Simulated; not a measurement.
# N8Be4Si4, LDA: a self-consistent calculation at fixed positions

Program: an electronic-structure code (development build), plane waves with its own PAW datasets. The cell matches entry 1535904 of the Crystallography Open Database, at 0.971 times its volume per atom.

## Input

Lengths are in Å, energies in eV and positions fractional. Keys for the starting density, mixing and convergence are left out.

```yaml
crystal:
  lattice:
    - [4.928136, 0.0, 0.0]
    - [0.0, 5.690576, 0.0]
    - [0.0, 0.0, 4.628111]
  atoms:
    - { symbol: "N", position: [0.083, 0.125, 0.376] }
    - { symbol: "N", position: [0.917, 0.875, 0.876] }
    - { symbol: "N", position: [0.417, 0.625, 0.876] }
    - { symbol: "N", position: [0.583, 0.375, 0.376] }
    - { symbol: Be, position: [0.083, 0.625, 0.0] }
    - { symbol: Be, position: [0.917, 0.375, 0.5] }
    - { symbol: Be, position: [0.417, 0.125, 0.5] }
    - { symbol: Be, position: [0.583, 0.875, 0.0] }
    - { symbol: "N", position: [0.083, 0.625, 0.376] }
    - { symbol: "N", position: [0.917, 0.375, 0.876] }
    - { symbol: "N", position: [0.417, 0.125, 0.876] }
    - { symbol: "N", position: [0.583, 0.875, 0.376] }
    - { symbol: Si, position: [0.083, 0.125, 0.0] }
    - { symbol: Si, position: [0.917, 0.875, 0.5] }
    - { symbol: Si, position: [0.417, 0.625, 0.5] }
    - { symbol: Si, position: [0.583, 0.375, 0.0] }
kpoints:
  mp_grid: { grid: [4, 3, 4], shift: [0.5, 0.0, 0.5] }
magnetization:
  spin_polarized: false
scf:
  occupations: { method: gaussian, width: 0.1999 }
  lower_state_search: "off"
hamiltonian:
  pseudopotentials: { kind: paw }
  xc: lda
basis:
  ecutwfc: 420
```

## Result

- Free energy: -5800.8751 eV per cell, -362.5547 eV per atom (its zero depends on the PAW datasets)
- Energy extrapolated to zero smearing: -5800.8751 eV per cell
- Valence electrons: 64
- k-points at the start of the run: 8
- Spin: not polarised

Electrons near each atom are the smooth valence density's integral over a sphere (radii in Å: N 1.02, Be 1.31, Si 1.40). The spheres may overlap, only waves up to 11 Å⁻¹ are summed, and the values aren't ionic charges.

| Atom | Electrons |
|---|---|
| N 1 | 5.30 |
| N 2 | 5.30 |
| N 3 | 5.30 |
| N 4 | 5.30 |
| Be 5 | 3.56 |
| Be 6 | 3.56 |
| Be 7 | 3.56 |
| Be 8 | 3.56 |
| N 9 | 5.30 |
| N 10 | 5.30 |
| N 11 | 5.30 |
| N 12 | 5.30 |
| Si 13 | 5.77 |
| Si 14 | 5.77 |
| Si 15 | 5.77 |
| Si 16 | 5.77 |

Long-wave Fourier components of the smooth valence density, as its integral over the cell times exp(-iG·r), in electrons:

| h k l | d, Å | Re | Im |
|---|---|---|---|
| 1 1 0 | 3.725 | 1.76 | 0.00 |
| 1 -1 0 | 3.725 | 1.76 | 0.00 |
| 0 1 1 | 3.591 | 0.01 | -1.90 |
| 0 1 -1 | 3.591 | -0.01 | -1.90 |
| 1 1 1 | 2.902 | -0.04 | -0.54 |
| 1 1 -1 | 2.902 | 0.04 | -0.54 |
| 1 -1 1 | 2.902 | -0.04 | -0.54 |
| 1 -1 -1 | 2.902 | 0.04 | -0.54 |
| 1 2 0 | 2.464 | -13.4 | 0.00 |
| 1 -2 0 | 2.464 | 13.4 | 0.00 |
| 2 0 0 | 2.464 | 13.6 | 0.00 |
| 0 0 2 | 2.314 | 2.75 | 21.9 |
| 2 1 0 | 2.261 | -0.07 | 0.00 |
| 2 -1 0 | 2.261 | 0.07 | 0.00 |

This state isn't known to be the ground state.
